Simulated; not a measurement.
# Br6Cr2Cs2, r2SCAN: a self-consistent calculation at fixed positions

Program: an electronic-structure code (development build), plane waves with its own PAW datasets. The cell is a slab in vacuum. It was generated, and needn't be a real material.

## Input

Lengths are in Å, energies in eV and positions fractional. Keys for the starting density, mixing and convergence are left out.

```yaml
crystal:
  lattice:
    - [7.609652, 0.0, 0.0]
    - [0.02185, 6.573623, 0.0]
    - [0.0, 0.0, 21.34939698]
  atoms:
    - { symbol: Br, position: [0.988211, 0.268423, 0.54990023] }
    - { symbol: Br, position: [0.257832, 0.774068, 0.59844559] }
    - { symbol: Br, position: [0.472023, 0.276759, 0.5508343] }
    - { symbol: Br, position: [0.508978, 0.76625, 0.44590468] }
    - { symbol: Br, position: [0.258718, 0.272281, 0.39977143] }
    - { symbol: Br, position: [0.006056, 0.7816, 0.44873712] }
    - { symbol: Cr, position: [0.2476, 0.998324, 0.50258657] }
    - { symbol: Cr, position: [0.224472, 0.490353, 0.49904898] }
    - { symbol: Cs, position: [0.74708, 0.750185, 0.60186229] }
    - { symbol: Cs, position: [0.757383, 0.252946, 0.39813771] }
kpoints:
  mp_grid: { grid: [3, 3, 1], shift: [0.0, 0.5, 0.0] }
magnetization:
  spin_polarized: false
scf:
  occupations: { method: gaussian, width: 0.0129 }
  lower_state_search: "off"
hamiltonian:
  pseudopotentials: { kind: paw }
  xc: r2scan
efield:
  axis: 3
  dipole_correction: true
basis:
  ecutwfc: 500
```

## Result

- Free energy: -34902.2091 eV per cell, -3490.2209 eV per atom (its zero depends on the PAW datasets)
- Energy extrapolated to zero smearing: -34902.2083 eV per cell
- Valence electrons: 88
- k-points at the start of the run: 5
- Spin: not polarised

Electrons near each atom are the smooth valence density's integral over a sphere (radii in Å: Br 1.40, Cr 1.40, Cs 1.40). The spheres may overlap, only waves up to 11 Å⁻¹ are summed, and the values aren't ionic charges.

| Atom | Electrons |
|---|---|
| Br 1 | 6.11 |
| Br 2 | 6.11 |
| Br 3 | 6.11 |
| Br 4 | 6.06 |
| Br 5 | 6.10 |
| Br 6 | 6.10 |
| Cr 7 | 12.87 |
| Cr 8 | 12.89 |
| Cs 9 | 6.67 |
| Cs 10 | 6.67 |

Long-wave Fourier components of the smooth valence density, as its integral over the cell times exp(-iG·r), in electrons:

| h k l | d, Å | Re | Im |
|---|---|---|---|
| 0 0 1 | 21.349 | -79.2 | -0.13 |
| 0 0 2 | 10.675 | 56.8 | 0.10 |
| 1 0 0 | 7.610 | 1.86 | -24.3 |
| 1 0 1 | 7.168 | -1.65 | 24.3 |
| 1 0 -1 | 7.168 | -2.29 | 24.6 |
| 0 0 3 | 7.117 | -30.8 | 0.13 |
| 0 1 0 | 6.574 | 0.07 | -0.63 |
| 0 1 1 | 6.283 | -7.32 | 0.91 |
| 0 1 -1 | 6.283 | 7.17 | 0.38 |
| 1 0 2 | 6.196 | 1.59 | -24.5 |
| 1 0 -2 | 6.196 | 2.89 | -24.9 |
| 0 1 2 | 5.597 | 9.13 | -0.93 |
| 0 1 -2 | 5.597 | -8.98 | -0.46 |
| 0 0 4 | 5.337 | 10.9 | -0.49 |

This state isn't known to be the ground state.
